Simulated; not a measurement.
# PrBr, PBE: a self-consistent calculation at fixed positions

Program: an electronic-structure code (development build), plane waves with its own PAW datasets. The cell is a known structure type with other elements put in, at an estimated volume. It was generated, and needn't be a real material.

## Input

Lengths are in Å, energies in eV and positions fractional. Keys for the starting density, mixing and convergence are left out.

```yaml
crystal:
  lattice:
    - [0.0, 3.215147, 3.215147]
    - [3.215147, 0.0, 3.215147]
    - [3.215147, 3.215147, 0.0]
  atoms:
    - { symbol: Pr, position: [0.0, 0.0, 0.0] }
    - { symbol: Br, position: [0.5, 0.5, 0.5] }
kpoints:
  mp_grid: { grid: [5, 5, 5], shift: [0.0, 0.0, 0.0] }
magnetization:
  spin_polarized: false
scf:
  occupations: { method: fermi_dirac }
  lower_state_search: "off"
hamiltonian:
  pseudopotentials: { kind: paw }
  xc: pbe
basis:
  ecutwfc: 420
```

## Result

- Free energy: -9719.2111 eV per cell, -4859.6055 eV per atom (its zero depends on the PAW datasets)
- Energy extrapolated to zero smearing: -9718.9370 eV per cell
- Valence electrons: 20
- k-points at the start of the run: 10
- Spin: not polarised

Electrons near each atom are the smooth valence density's integral over a sphere (radii in Å: Pr 1.40, Br 1.40). The spheres may overlap, only waves up to 11 Å⁻¹ are summed, and the values aren't ionic charges.

| Atom | Electrons |
|---|---|
| Pr 1 | 10.41 |
| Br 2 | 6.10 |

Long-wave Fourier components of the smooth valence density, as its integral over the cell times exp(-iG·r), in electrons:

| h k l | d, Å | Re | Im |
|---|---|---|---|
| 0 1 0 | 3.712 | 3.36 | 0.00 |
| 1 0 0 | 3.712 | 3.36 | 0.00 |
| 0 0 1 | 3.712 | 3.36 | 0.00 |
| 1 1 1 | 3.712 | 3.36 | 0.00 |
| 0 1 1 | 3.215 | 9.31 | 0.00 |
| 1 0 1 | 3.215 | 9.31 | 0.00 |
| 1 1 0 | 3.215 | 9.31 | 0.00 |
| 1 -1 0 | 2.273 | 4.92 | 0.00 |
| 0 1 -1 | 2.273 | 4.92 | 0.00 |
| 1 0 -1 | 2.273 | 4.92 | 0.00 |
| 1 1 2 | 2.273 | 4.92 | 0.00 |
| 1 2 1 | 2.273 | 4.92 | 0.00 |
| 2 1 1 | 2.273 | 4.92 | 0.00 |
| 1 -1 1 | 1.939 | 1.71 | 0.00 |

This state isn't known to be the ground state.
